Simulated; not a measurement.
# TiCoSn, PBE +U: a self-consistent calculation at fixed positions

Program: an electronic-structure code (development build), plane waves with its own PAW datasets. The cell is strained, with displaced atoms. It was generated, and needn't be a real material.

## Input

Lengths are in Å, energies in eV and positions fractional. Keys for the starting density, mixing and convergence are left out.

```yaml
crystal:
  lattice:
    - [0.06798, 2.916923, 2.95523]
    - [3.05041, -0.01032, 3.033529]
    - [2.969937, 2.914749, 0.070154]
  atoms:
    - { symbol: Ti, position: [0.25041, 0.254822, 0.236112], spin: 1.0 }
    - { symbol: Co, position: [0.996106, 0.006902, 0.9987], spin: -3.0 }
    - { symbol: Sn, position: [0.512498, 0.497882, 0.506843] }
  symmetry: { detect: false, time_reversal: true }
kpoints:
  mp_grid: { grid: [5, 5, 5], shift: [0.0, 0.5, 0.0] }
magnetization:
  spin_polarized: true
scf:
  occupations: { method: fermi_dirac }
  lower_state_search: "off"
hamiltonian:
  pseudopotentials: { kind: paw }
  xc: pbe
  hubbard:
    projectors: all-electron-ortho-atomic
    sites:
      - { species: Co, l: d, u_eff: 5.62 }
      - { species: Ti, l: d, u_eff: 4.07 }
basis:
  ecutwfc: 420
```

## Result

- Free energy: -13642.1520 eV per cell, -4547.3840 eV per atom (its zero depends on the PAW datasets)
- Energy extrapolated to zero smearing: -13642.1339 eV per cell
- Valence electrons: 43
- k-points at the start of the run: 63
- Spin: collinear
- Total spin moment of the cell: about -2.4 μB

Electrons near each atom are the smooth valence density's integral over a sphere (radii in Å: Ti 1.40, Co 1.39, Sn 1.40). The spheres may overlap, only waves up to 11 Å⁻¹ are summed, and the values aren't ionic charges. The spin moments are the program's own, from other spheres that don't overlap.

| Atom | Electrons | Spin moment, μB |
|---|---|---|
| Ti 1 | 11.38 | -0.56 |
| Co 2 | 16.61 | -1.80 |
| Sn 3 | 12.77 | 0.05 |

Long-wave Fourier components of the smooth valence density, as its integral over the cell times exp(-iG·r), in electrons:

| h k l | d, Å | Re | Im |
|---|---|---|---|
| 0 1 0 | 3.472 | 4.00 | -8.79 |
| 1 1 1 | 3.456 | 3.87 | 8.89 |
| 1 0 0 | 3.353 | 4.32 | -6.83 |
| 0 0 1 | 3.350 | 5.02 | -7.33 |
| 0 1 1 | 2.973 | 13.4 | -1.10 |
| 1 1 0 | 2.957 | 13.4 | -0.53 |
| 1 0 1 | 2.921 | 13.2 | -1.17 |
| 1 2 1 | 2.151 | 21.2 | -0.97 |
| 1 -1 0 | 2.088 | 20.5 | 0.32 |
| 0 1 -1 | 2.081 | 20.4 | -0.80 |
| 1 1 2 | 2.079 | 20.4 | -0.13 |
| 2 1 1 | 2.075 | 20.4 | -0.61 |
| 1 0 -1 | 2.046 | 20.0 | -0.47 |
| 0 2 1 | 1.817 | 4.16 | 3.58 |

This state isn't known to be the ground state.
